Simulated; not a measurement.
# Mg2, r2SCAN: a self-consistent calculation at fixed positions

Program: an electronic-structure code (development build), plane waves with its own PAW datasets. The cell is a known structure type with other elements put in, then strained and with its atoms displaced. It was generated, and needn't be a real material.

## Input

Lengths are in Å, energies in eV and positions fractional. Keys for the starting density, mixing and convergence are left out.

```yaml
crystal:
  lattice:
    - [3.299944, -0.058171, -0.049979]
    - [-0.058171, 3.317174, -0.036463]
    - [-0.049979, -0.036463, 3.422032]
  atoms:
    - { symbol: Mg, position: [0.500733, 0.50677, 0.542404] }
    - { symbol: Mg, position: [0.093956, 0.036833, 0.04271] }
kpoints:
  mp_grid: { grid: [6, 5, 5], shift: [0.0, 0.5, 0.0] }
magnetization:
  spin_polarized: false
scf:
  occupations: { method: cold, width: 0.0413 }
  lower_state_search: "off"
hamiltonian:
  pseudopotentials: { kind: paw }
  xc: r2scan
basis:
  ecutwfc: 500
```

## Result

- Free energy: -3852.2746 eV per cell, -1926.1373 eV per atom (its zero depends on the PAW datasets)
- Energy extrapolated to zero smearing: -3852.2746 eV per cell
- Valence electrons: 20
- k-points at the start of the run: 76
- Spin: not polarised

Electrons near each atom are the smooth valence density's integral over a sphere (radii in Å: Mg 1.40). The spheres may overlap, only waves up to 11 Å⁻¹ are summed, and the values aren't ionic charges.

| Atom | Electrons |
|---|---|
| Mg 1 | 9.08 |
| Mg 2 | 9.08 |

Long-wave Fourier components of the smooth valence density, as its integral over the cell times exp(-iG·r), in electrons:

| h k l | d, Å | Re | Im |
|---|---|---|---|
| 0 1 0 | 3.315 | -0.19 | -1.39 |
| 1 0 0 | 3.297 | -1.26 | -4.10 |
| 1 0 -1 | 2.411 | 12.2 | -0.37 |
| 0 1 -1 | 2.408 | 12.5 | 1.64 |
| 1 -1 0 | 2.381 | 12.2 | -1.98 |
| 0 1 1 | 2.354 | 11.5 | -4.90 |
| 1 0 1 | 2.339 | 10.1 | -6.40 |
| 1 1 0 | 2.297 | 10.4 | -4.83 |
| 1 -1 -1 | 1.959 | 0.24 | -2.21 |
| 1 -1 1 | 1.949 | -0.93 | -2.04 |
| 1 1 -1 | 1.940 | -0.71 | -4.19 |
| 1 1 1 | 1.875 | -2.70 | -3.19 |
| 0 0 2 | 1.710 | 8.93 | -5.29 |
| 0 2 0 | 1.657 | 9.57 | -2.69 |

This state isn't known to be the ground state.
